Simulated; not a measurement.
# Tm2SO2Br, r2SCAN: a self-consistent calculation at fixed positions

Program: an electronic-structure code (development build), plane waves with its own PAW datasets. The cell is a crystal's, with a point defect. It was generated, and needn't be a real material.

## Input

Lengths are in Å, energies in eV and positions fractional. Keys for the starting density, mixing and convergence are left out.

```yaml
crystal:
  lattice:
    - [2.083392, 3.669512, -0.019111]
    - [-2.101668, 3.680063, -0.044348]
    - [0.04398, -0.06385, 7.345463]
  atoms:
    - { symbol: Tm, position: [0.303884, 0.37341, 0.28929] }
    - { symbol: Tm, position: [0.616804, 0.701567, 0.702985] }
    - { symbol: S, position: [0.026195, 0.997042, 0.965322] }
    - { symbol: O, position: [0.318524, 0.338105, 0.64477] }
    - { symbol: O, position: [0.669604, 0.641797, 0.387567] }
    - { symbol: Br, position: [0.671383, 0.635457, 0.144984] }
kpoints:
  mp_grid: { grid: [5, 5, 3], shift: [0.0, 0.5, 0.0] }
magnetization:
  spin_polarized: false
scf:
  occupations: { method: fermi_dirac }
  lower_state_search: standard
hamiltonian:
  pseudopotentials: { kind: paw }
  xc: r2scan
basis:
  ecutwfc: 500
```

## Result

- Free energy: -30682.7078 eV per cell, -5113.7846 eV per atom (its zero depends on the PAW datasets)
- Energy extrapolated to zero smearing: -30682.3941 eV per cell
- Valence electrons: 71
- k-points at the start of the run: 38
- Spin: not polarised

Electrons near each atom are the smooth valence density's integral over a sphere (radii in Å: Tm 1.40, S 1.32, O 0.95, Br 1.40). The spheres may overlap, only waves up to 11 Å⁻¹ are summed, and the values aren't ionic charges.

| Atom | Electrons |
|---|---|
| Tm 1 | 20.99 |
| Tm 2 | 20.70 |
| S 3 | 5.28 |
| O 4 | 5.58 |
| O 5 | 5.77 |
| Br 6 | 6.85 |

Long-wave Fourier components of the smooth valence density, as its integral over the cell times exp(-iG·r), in electrons:

| h k l | d, Å | Re | Im |
|---|---|---|---|
| 0 0 1 | 7.344 | -10.4 | -2.88 |
| 1 1 0 | 3.674 | -17.5 | -4.48 |
| 0 0 2 | 3.672 | -28.0 | -3.73 |
| 0 1 0 | 3.644 | -22.2 | 6.40 |
| 1 0 0 | 3.629 | -21.5 | -2.48 |
| 1 1 -1 | 3.309 | -11.3 | -1.82 |
| 0 1 -1 | 3.289 | 28.9 | -9.26 |
| 1 1 1 | 3.264 | 29.5 | 0.44 |
| 1 0 1 | 3.256 | -7.26 | -3.30 |
| 1 0 -1 | 3.251 | 27.1 | 5.98 |
| 0 1 1 | 3.240 | -9.12 | 8.34 |
| 1 1 -2 | 2.620 | 21.2 | -4.33 |
| 0 1 -2 | 2.611 | 7.25 | -0.63 |
| 1 0 2 | 2.583 | 21.8 | 9.80 |

This state isn't known to be the ground state.
